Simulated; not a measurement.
# ReO6Ba2Ca, a composed functional: a self-consistent calculation at fixed positions

Program: an electronic-structure code (development build), plane waves with its own PAW datasets. The cell is disordered. It was generated, and needn't be a real material.

## Input

Lengths are in Å, energies in eV and positions fractional. Keys for the starting density, mixing and convergence are left out.

```yaml
crystal:
  lattice:
    - [5.264532, 0.195453, 0.688347]
    - [1.400598, 4.732894, -0.937054]
    - [0.700968, 0.156738, 6.375625]
  atoms:
    - { symbol: Re, position: [0.123218, 0.461944, 0.536175] }
    - { symbol: O, position: [0.004557, 0.111658, 0.925785] }
    - { symbol: O, position: [0.992351, 0.286855, 0.175168] }
    - { symbol: O, position: [0.266668, 0.772826, 0.375889] }
    - { symbol: O, position: [0.774247, 0.495056, 0.806683] }
    - { symbol: O, position: [0.491362, 0.758066, 0.593953] }
    - { symbol: O, position: [0.027063, 0.011677, 0.30174] }
    - { symbol: Ba, position: [0.263515, 0.577997, 0.97393] }
    - { symbol: Ba, position: [0.594958, 0.013316, 0.178099] }
    - { symbol: Ca, position: [0.766724, 0.037056, 0.659226] }
kpoints:
  mp_grid: { grid: [4, 4, 3], shift: [0.0, 0.0, 0.5] }
magnetization:
  spin_polarized: false
scf:
  occupations: { method: fermi_dirac }
  lower_state_search: "off"
hamiltonian:
  pseudopotentials: { kind: paw }
  xc: { exchange: { slater: 0.41, b88: 0.59 }, correlation: lda }
basis:
  ecutwfc: 420
```

## Result

- Free energy: -27908.0719 eV per cell, -2790.8072 eV per atom (its zero depends on the PAW datasets)
- Energy extrapolated to zero smearing: -27907.9228 eV per cell
- Valence electrons: 81
- k-points at the start of the run: 26
- Spin: not polarised

Electrons near each atom are the smooth valence density's integral over a sphere (radii in Å: Re 1.40, O 0.95, Ba 1.40, Ca 1.40). The spheres may overlap, only waves up to 11 Å⁻¹ are summed, and the values aren't ionic charges.

| Atom | Electrons |
|---|---|
| Re 1 | 13.34 |
| O 2 | 5.52 |
| O 3 | 5.48 |
| O 4 | 5.54 |
| O 5 | 5.55 |
| O 6 | 5.41 |
| O 7 | 5.59 |
| Ba 8 | 7.52 |
| Ba 9 | 7.49 |
| Ca 10 | 8.66 |

Long-wave Fourier components of the smooth valence density, as the integral over the cell of the density times exp(-iG·r), in electrons:

| h k l | d, Å | Re | Im |
|---|---|---|---|
| 0 0 1 | 6.086 | -7.41 | 1.33 |
| 1 0 0 | 4.871 | 14.2 | -4.43 |
| 0 1 0 | 4.700 | 0.62 | -0.45 |
| 1 0 1 | 4.492 | -9.51 | 3.11 |
| 0 1 -1 | 4.180 | 4.26 | 2.09 |
| 1 1 0 | 4.133 | 4.08 | -1.33 |
| 1 1 1 | 3.514 | 4.11 | -6.80 |
| 0 1 1 | 3.385 | 1.17 | -15.3 |
| 1 0 -1 | 3.357 | 10.0 | 8.15 |
| 1 1 -1 | 3.331 | 7.03 | -2.19 |
| 0 0 2 | 3.043 | 1.01 | -4.50 |
| 1 -1 1 | 3.034 | 4.66 | -4.84 |
| 1 0 2 | 3.002 | 8.02 | -8.97 |
| 1 -1 0 | 2.933 | -8.00 | 23.0 |

This state isn't known to be the ground state.
